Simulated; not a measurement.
# VTe, PBE +U: a self-consistent calculation at fixed positions

Program: an electronic-structure code (development build), plane waves with its own PAW datasets. The cell is a known structure type with other elements put in, at an estimated volume. It was generated, and needn't be a real material.

## Input

Lengths are in Å, energies in eV and positions fractional. Keys for the starting density, mixing and convergence are left out.

```yaml
crystal:
  lattice:
    - [0.0, 2.88729063, 2.88729063]
    - [2.88729063, 0.0, 2.88729063]
    - [2.88729063, 2.88729063, 0.0]
  atoms:
    - { symbol: V, position: [0.0, 0.0, 0.0], spin: 3.0 }
    - { symbol: Te, position: [0.5, 0.5, 0.5] }
kpoints:
  mp_grid: { grid: [5, 5, 5], shift: [0.0, 0.0, 0.0] }
magnetization:
  spin_polarized: true
scf:
  occupations: { method: fermi_dirac }
hamiltonian:
  pseudopotentials: { kind: paw }
  xc: pbe
  hubbard:
    projectors: all-electron-ortho-atomic
    sites: [{ species: V, l: d, u_eff: 6.96 }]
basis:
  ecutwfc: 420
```

## Result

- Free energy: -9889.9591 eV per cell, -4944.9795 eV per atom (its zero depends on the PAW datasets)
- Energy extrapolated to zero smearing: -9889.9591 eV per cell
- Valence electrons: 29
- k-points at the start of the run: 10
- Spin: collinear
- Total spin moment of the cell: about 3.0 μB

Electrons near each atom are the smooth valence density's integral over a sphere (radii in Å: V 1.40, Te 1.40). The spheres may overlap, only waves up to 11 Å⁻¹ are summed, and the values aren't ionic charges. The spin moments are the program's own, from other spheres that don't overlap.

| Atom | Electrons | Spin moment, μB |
|---|---|---|
| V 1 | 11.72 | 2.75 |
| Te 2 | 14.36 | -0.07 |

Eigenvalues of the Hubbard occupation matrices (spin up; spin down):

- V 1 3d: 0.15 0.15 0.99 0.99 0.99; 0.02 0.02 0.02 0.10 0.10

Long-wave Fourier components of the smooth valence density, as the integral over the cell of the density times exp(-iG·r), in electrons:

| h k l | d, Å | Re | Im |
|---|---|---|---|
| 0 0 1 | 3.334 | -1.43 | 0.00 |
| 0 1 0 | 3.334 | -1.43 | 0.00 |
| 1 0 0 | 3.334 | -1.43 | 0.00 |
| 1 1 1 | 3.334 | -1.43 | 0.00 |
| 0 1 1 | 2.887 | 17.1 | 0.00 |
| 1 0 1 | 2.887 | 17.1 | 0.00 |
| 1 1 0 | 2.887 | 17.1 | 0.00 |
| 0 1 -1 | 2.042 | 12.1 | 0.00 |
| 1 0 -1 | 2.042 | 12.1 | 0.00 |
| 1 1 2 | 2.042 | 12.1 | 0.00 |
| 1 -1 0 | 2.042 | 12.1 | 0.00 |
| 1 2 1 | 2.042 | 12.1 | 0.00 |
| 2 1 1 | 2.042 | 12.1 | 0.00 |
| 0 0 2 | 1.667 | 9.15 | 0.00 |

This state isn't known to be the ground state.
